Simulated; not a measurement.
# Fe2Cl2O2, LDA +U: a self-consistent calculation at fixed positions

Program: an electronic-structure code (development build), plane waves with its own PAW datasets. The cell is strained, with displaced atoms. It was generated, and needn't be a real material.

## Input

Lengths are in Å, energies in eV and positions fractional. Keys for the starting density, mixing and convergence are left out.

```yaml
crystal:
  lattice:
    - [3.823114, -0.009597, 0.008374]
    - [-0.019578, 7.75669, 0.05027]
    - [0.007369, 0.021685, 3.407649]
  atoms:
    - { symbol: Fe, position: [0.9891, 0.086939, 0.492154], spin: 4.0 }
    - { symbol: Fe, position: [0.506372, 0.892118, 0.000475], spin: -4.0 }
    - { symbol: Cl, position: [0.989963, 0.304123, 0.99901] }
    - { symbol: Cl, position: [0.486815, 0.688436, 0.503343] }
    - { symbol: O, position: [0.999572, 0.91597, 0.001465] }
    - { symbol: O, position: [0.489297, 0.091697, 0.498829] }
kpoints:
  mp_grid: { grid: [5, 3, 5], shift: [0.5, 0.0, 0.5] }
magnetization:
  spin_polarized: true
scf:
  occupations: { method: fermi_dirac, width: 0.1368 }
hamiltonian:
  pseudopotentials: { kind: paw }
  xc: lda
  hubbard:
    projectors: all-electron-ortho-atomic
    sites: [{ species: Fe, l: d, u: 4.84, j: 0.55 }]
    double_counting: amf
basis:
  ecutwfc: 420
```

## Result

- Free energy: -12042.0138 eV per cell, -2007.0023 eV per atom (its zero depends on the PAW datasets)
- Energy extrapolated to zero smearing: -12042.0086 eV per cell
- Valence electrons: 58
- k-points at the start of the run: 38
- Spin: collinear
- Total spin moment of the cell: about 0.0 μB

Electrons near each atom are the smooth valence density's integral over a sphere (radii in Å: Fe 1.40, Cl 1.28, O 0.95). The spheres may overlap, only waves up to 11 Å⁻¹ are summed, and the values aren't ionic charges. The spin moments are the program's own, from other spheres that don't overlap.

| Atom | Electrons | Spin moment, μB |
|---|---|---|
| Fe 1 | 15.83 | 0.73 |
| Fe 2 | 15.78 | -0.71 |
| Cl 3 | 6.14 | 0.01 |
| Cl 4 | 6.18 | -0.03 |
| O 5 | 5.65 | -0.03 |
| O 6 | 5.60 | 0.04 |

Long-wave Fourier components of the smooth valence density, as its integral over the cell times exp(-iG·r), in electrons:

| h k l | d, Å | Re | Im |
|---|---|---|---|
| 0 1 0 | 7.756 | 29.7 | 1.22 |
| 0 2 0 | 3.878 | 6.04 | 0.61 |
| 1 0 0 | 3.823 | 0.00 | 0.96 |
| 1 -1 0 | 3.436 | 0.69 | 17.2 |
| 1 1 0 | 3.422 | 1.68 | -15.4 |
| 0 0 1 | 3.407 | 0.03 | -0.60 |
| 0 1 1 | 3.135 | -0.90 | 10.3 |
| 0 1 -1 | 3.105 | -0.26 | 11.5 |
| 1 -2 0 | 2.729 | 3.12 | 8.98 |
| 1 2 0 | 2.716 | 2.50 | -8.30 |
| 0 3 0 | 2.585 | -1.23 | -0.69 |
| 0 2 1 | 2.576 | -2.73 | 29.2 |
| 1 0 1 | 2.549 | -7.19 | -0.15 |
| 0 2 -1 | 2.544 | -1.94 | 29.6 |

This state isn't known to be the ground state.
